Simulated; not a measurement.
# Sb2Ag6S6, a composed functional: a self-consistent calculation at fixed positions

Program: an electronic-structure code (development build), plane waves with its own PAW datasets. The cell matches entry 1011214 of the Crystallography Open Database, at 1.039 times its volume per atom.

## Input

Lengths are in Å, energies in eV and positions fractional. Keys for the starting density, mixing and convergence are left out.

```yaml
crystal:
  lattice:
    - [7.089584, 0.0, 0.0]
    - [-1.711527, 6.879895, 0.0]
    - [-1.711527, -2.189466, 6.522205]
  atoms:
    - { symbol: Sb, position: [0.0917, 0.0917, 0.0917] }
    - { symbol: Sb, position: [0.5917, 0.5917, 0.5917] }
    - { symbol: Ag, position: [0.633, 0.5, 0.0] }
    - { symbol: Ag, position: [0.0, 0.633, 0.5] }
    - { symbol: Ag, position: [0.5, 0.0, 0.633] }
    - { symbol: Ag, position: [0.0, 0.133, 0.5] }
    - { symbol: Ag, position: [0.133, 0.5, 0.0] }
    - { symbol: Ag, position: [0.5, 0.0, 0.133] }
    - { symbol: S, position: [0.795, 0.205, 0.0] }
    - { symbol: S, position: [0.0, 0.795, 0.205] }
    - { symbol: S, position: [0.205, 0.0, 0.795] }
    - { symbol: S, position: [0.705, 0.295, 0.5] }
    - { symbol: S, position: [0.295, 0.5, 0.705] }
    - { symbol: S, position: [0.5, 0.705, 0.295] }
kpoints:
  mp_grid: { grid: [3, 3, 3], shift: [0.0, 0.0, 0.0] }
magnetization:
  spin_polarized: false
scf:
  occupations: { method: fermi_dirac }
  lower_state_search: "off"
hamiltonian:
  pseudopotentials: { kind: paw }
  xc: { exchange: r2scan, correlation: pbesol }
basis:
  ecutwfc: 500
```

## Result

- Free energy: -64143.4610 eV per cell, -4581.6758 eV per atom (its zero depends on the PAW datasets)
- Energy extrapolated to zero smearing: -64143.4598 eV per cell
- Valence electrons: 180
- k-points at the start of the run: 6
- Spin: not polarised

Electrons near each atom are the smooth valence density's integral over a sphere (radii in Å: Sb 1.40, Ag 1.40, S 1.32). The spheres may overlap, only waves up to 11 Å⁻¹ are summed, and the values aren't ionic charges.

| Atom | Electrons |
|---|---|
| Sb 1 | 13.09 |
| Sb 2 | 13.09 |
| Ag 3 | 17.90 |
| Ag 4 | 17.90 |
| Ag 5 | 17.90 |
| Ag 6 | 17.90 |
| Ag 7 | 17.90 |
| Ag 8 | 17.90 |
| S 9 | 5.38 |
| S 10 | 5.38 |
| S 11 | 5.38 |
| S 12 | 5.38 |
| S 13 | 5.38 |
| S 14 | 5.38 |

Long-wave Fourier components of the smooth valence density, as its integral over the cell times exp(-iG·r), in electrons:

| h k l | d, Å | Re | Im |
|---|---|---|---|
| 1 -1 0 | 5.585 | -11.2 | 0.00 |
| 0 1 -1 | 5.585 | -11.2 | 0.00 |
| 1 0 -1 | 5.585 | -11.2 | 0.00 |
| 0 1 1 | 4.017 | -9.33 | -19.6 |
| 1 0 1 | 4.017 | -9.33 | -19.6 |
| 1 1 0 | 4.017 | -9.33 | -19.6 |
| 1 -2 0 | 3.378 | -30.1 | 13.5 |
| 2 -1 0 | 3.378 | 30.1 | 13.5 |
| 0 2 -1 | 3.378 | 30.1 | 13.5 |
| 1 0 -2 | 3.378 | 30.1 | -13.5 |
| 2 0 -1 | 3.378 | -30.1 | -13.5 |
| 0 1 -2 | 3.378 | -30.1 | 13.5 |
| 0 2 0 | 3.261 | 53.9 | -43.7 |
| 2 0 0 | 3.261 | 53.9 | -43.7 |

This state isn't known to be the ground state.
